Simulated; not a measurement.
# Ni2S2Tl, PBE +U: a self-consistent calculation at fixed positions

Program: an electronic-structure code (development build), plane waves with its own PAW datasets. The cell matches entry 1538745 of the Crystallography Open Database, at 1.010 times its volume per atom.

## Input

Lengths are in Å, energies in eV and positions fractional. Keys for the starting density, mixing and convergence are left out.

```yaml
crystal:
  lattice:
    - [0.0, 3.804931, 0.0]
    - [3.804931, 0.0, 0.0]
    - [1.902466, 1.902466, -6.406774]
  atoms:
    - { symbol: Ni, position: [0.75, 0.25, 0.5], spin: 2.0 }
    - { symbol: Ni, position: [0.25, 0.75, 0.5], spin: 2.0 }
    - { symbol: S, position: [0.36, 0.36, 0.28], spin: 0.0 }
    - { symbol: S, position: [0.64, 0.64, 0.72], spin: 0.0 }
    - { symbol: Tl, position: [0.0, 0.0, 0.0], spin: 0.0 }
kpoints:
  mp_grid: { grid: [5, 5, 3], shift: [0.0, 0.0, 0.0] }
magnetization:
  spin_polarized: true
scf:
  occupations: { method: tetrahedron }
hamiltonian:
  pseudopotentials: { kind: paw }
  xc: pbe
  hubbard:
    projectors: all-electron-ortho-atomic
    sites: [{ species: Ni, l: d, u_eff: 2.38 }]
    double_counting: amf
basis:
  ecutwfc: 420
```

## Result

- Free energy: -24929.1103 eV per cell, -4985.8221 eV per atom (its zero depends on the PAW datasets)
- Valence electrons: 61
- k-points at the start of the run: 24
- Spin: collinear
- Total spin moment of the cell: about 1.9 μB

Electrons near each atom are the smooth valence density's integral over a sphere (radii in Å: Ni 1.38, S 1.32, Tl 1.40). The spheres may overlap, only waves up to 11 Å⁻¹ are summed, and the values aren't ionic charges. The spin moments are the program's own, from other spheres that don't overlap.

| Atom | Electrons | Spin moment, μB |
|---|---|---|
| Ni 1 | 17.64 | 0.80 |
| Ni 2 | 17.64 | 0.80 |
| S 3 | 5.36 | 0.12 |
| S 4 | 5.36 | 0.12 |
| Tl 5 | 11.19 | 0.02 |

Long-wave Fourier components of the smooth valence density, as its integral over the cell times exp(-iG·r), in electrons:

| h k l | d, Å | Re | Im |
|---|---|---|---|
| 0 0 1 | 6.407 | -24.3 | 0.00 |
| 0 1 0 | 3.647 | 3.87 | 0.00 |
| 0 1 1 | 3.647 | 3.87 | 0.00 |
| 1 0 0 | 3.647 | 3.87 | 0.00 |
| 1 0 1 | 3.647 | 3.87 | 0.00 |
| 0 0 2 | 3.203 | 29.9 | 0.00 |
| 0 1 2 | 2.841 | 10.6 | 0.00 |
| 0 1 -1 | 2.841 | 10.6 | 0.00 |
| 1 0 2 | 2.841 | 10.6 | 0.00 |
| 1 0 -1 | 2.841 | 10.6 | 0.00 |
| 1 1 1 | 2.691 | -15.3 | 0.00 |
| 1 -1 0 | 2.691 | -15.3 | 0.00 |
| 1 1 0 | 2.481 | 29.3 | 0.00 |
| 1 1 2 | 2.481 | 29.3 | 0.00 |

This state isn't known to be the ground state.
